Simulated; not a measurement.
# IYbBi2O4, PBE: a self-consistent calculation at fixed positions

Program: an electronic-structure code (development build), plane waves with its own PAW datasets. The cell is strained, with displaced atoms. It was generated, and needn't be a real material.

## Input

Lengths are in Å, energies in eV and positions fractional. Keys for the starting density, mixing and convergence are left out.

```yaml
crystal:
  lattice:
    - [3.803152, -0.069419, -0.006597]
    - [-0.069419, 3.906052, -0.051322]
    - [-0.016254, -0.126457, 9.534782]
  atoms:
    - { symbol: I, position: [0.966414, 0.003145, 0.512626] }
    - { symbol: Yb, position: [0.022274, 0.97443, 8.0e-06] }
    - { symbol: Bi, position: [0.510205, 0.468092, 0.73871] }
    - { symbol: Bi, position: [0.543553, 0.526797, 0.23711] }
    - { symbol: O, position: [0.488865, 0.988225, 0.872278] }
    - { symbol: O, position: [0.984328, 0.518546, 0.869089] }
    - { symbol: O, position: [0.468182, 0.029991, 0.137163] }
    - { symbol: O, position: [0.024892, 0.480145, 0.142711] }
kpoints:
  mp_grid: { grid: [5, 5, 2], shift: [0.5, 0.0, 0.5] }
magnetization:
  spin_polarized: false
scf:
  occupations: { method: fermi_dirac }
  lower_state_search: "off"
hamiltonian:
  pseudopotentials: { kind: paw }
  xc: pbe
basis:
  ecutwfc: 420
```

## Result

- Free energy: -48373.1972 eV per cell, -6046.6497 eV per atom (its zero depends on the PAW datasets)
- Energy extrapolated to zero smearing: -48373.0636 eV per cell
- Valence electrons: 95
- k-points at the start of the run: 25
- Spin: not polarised

Electrons near each atom are the smooth valence density's integral over a sphere (radii in Å: I 1.40, Yb 1.40, Bi 1.40, O 0.95). The spheres may overlap, only waves up to 11 Å⁻¹ are summed, and the values aren't ionic charges.

| Atom | Electrons |
|---|---|
| I 1 | 15.13 |
| Yb 2 | 22.29 |
| Bi 3 | 12.69 |
| Bi 4 | 12.96 |
| O 5 | 5.68 |
| O 6 | 5.70 |
| O 7 | 5.75 |
| O 8 | 5.77 |

Long-wave Fourier components of the smooth valence density, as its integral over the cell times exp(-iG·r), in electrons:

| h k l | d, Å | Re | Im |
|---|---|---|---|
| 0 0 1 | 9.532 | 22.5 | 0.78 |
| 0 0 2 | 4.766 | 8.88 | -5.27 |
| 0 1 0 | 3.903 | 11.4 | 1.82 |
| 1 0 0 | 3.801 | 11.2 | 1.50 |
| 0 1 -1 | 3.646 | 4.86 | 1.94 |
| 0 1 1 | 3.579 | 7.90 | 4.07 |
| 1 0 -1 | 3.536 | 6.13 | -6.28 |
| 1 0 1 | 3.526 | 6.58 | -5.25 |
| 0 0 3 | 3.177 | -8.90 | 4.09 |
| 0 1 -2 | 3.060 | 45.0 | 2.14 |
| 0 1 2 | 2.981 | 39.4 | 3.51 |
| 1 0 -2 | 2.978 | 41.5 | -3.14 |
| 1 0 2 | 2.966 | 39.4 | -1.73 |
| 1 -1 0 | 2.774 | 21.5 | -6.43 |

This state isn't known to be the ground state.
